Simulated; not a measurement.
# Yb2Bi4Mg4, PBE +U: a self-consistent calculation at fixed positions

Program: an electronic-structure code (development build), plane waves with its own PAW datasets. The cell matches entry 4326720 of the Crystallography Open Database, at 0.988 times its volume per atom.

## Input

Lengths are in Å, energies in eV and positions fractional. Keys for the starting density, mixing and convergence are left out.

```yaml
crystal:
  lattice:
    - [2.35299363, 4.07550167, 0.0]
    - [-2.35299363, 4.07550167, 7.61324736]
    - [4.70598726, 0.0, 7.61324736]
  atoms:
    - { symbol: Yb, position: [0.0, 0.0, 0.0] }
    - { symbol: Yb, position: [0.5, 0.5, 0.5] }
    - { symbol: Bi, position: [0.379405, 0.953895, 0.287295] }
    - { symbol: Bi, position: [0.879405, 0.453895, 0.787295] }
    - { symbol: Bi, position: [0.120595, 0.546105, 0.212705] }
    - { symbol: Bi, position: [0.620595, 0.046105, 0.712705] }
    - { symbol: Mg, position: [0.1846, 0.1487, 0.4821] }
    - { symbol: Mg, position: [0.6846, 0.6487, 0.9821] }
    - { symbol: Mg, position: [0.3154, 0.3513, 0.0179] }
    - { symbol: Mg, position: [0.8154, 0.8513, 0.5179] }
kpoints:
  mp_grid: { grid: [4, 3, 3], shift: [0.0, 0.5, 0.5] }
magnetization:
  spin_polarized: true
scf:
  occupations: { method: fermi_dirac }
hamiltonian:
  pseudopotentials: { kind: paw }
  xc: pbe
  hubbard:
    projectors: all-electron-ortho-atomic
    sites: [{ species: Yb, l: f, u_eff: 6.3 }]
basis:
  ecutwfc: 420
```

## Result

- Free energy: -84875.8793 eV per cell, -8487.5879 eV per atom (its zero depends on the PAW datasets)
- Energy extrapolated to zero smearing: -84875.8771 eV per cell
- Valence electrons: 148
- k-points at the start of the run: 19
- Spin: collinear, with every site's spin moment under 0.01 μB

Electrons near each atom are the smooth valence density's integral over a sphere (radii in Å: Yb 1.40, Bi 1.40, Mg 1.40). The spheres may overlap, only waves up to 11 Å⁻¹ are summed, and the values aren't ionic charges.

| Atom | Electrons |
|---|---|
| Yb 1 | 22.07 |
| Yb 2 | 22.07 |
| Bi 3 | 13.08 |
| Bi 4 | 13.08 |
| Bi 5 | 13.08 |
| Bi 6 | 13.08 |
| Mg 7 | 8.90 |
| Mg 8 | 8.90 |
| Mg 9 | 8.90 |
| Mg 10 | 8.90 |

Long-wave Fourier components of the smooth valence density, as its integral over the cell times exp(-iG·r), in electrons:

| h k l | d, Å | Re | Im |
|---|---|---|---|
| 0 1 1 | 7.613 | 22.3 | 0.00 |
| 0 1 -1 | 4.075 | 1.37 | 0.00 |
| 1 1 0 | 4.075 | 1.40 | 0.00 |
| 1 0 1 | 4.075 | 1.39 | 0.00 |
| 0 2 2 | 3.807 | -4.52 | 0.00 |
| 0 0 2 | 3.593 | 32.1 | 0.00 |
| 0 2 0 | 3.593 | 59.0 | 0.00 |
| 1 1 2 | 3.593 | 59.0 | 0.00 |
| 1 2 1 | 3.593 | 32.1 | 0.00 |
| 1 0 -1 | 3.593 | 59.0 | 0.00 |
| 1 -1 0 | 3.593 | 32.1 | 0.00 |
| 0 1 3 | 2.782 | 20.7 | 0.00 |
| 0 3 1 | 2.782 | 73.3 | 0.00 |
| 1 2 3 | 2.782 | 73.3 | 0.00 |

This state isn't known to be the ground state.
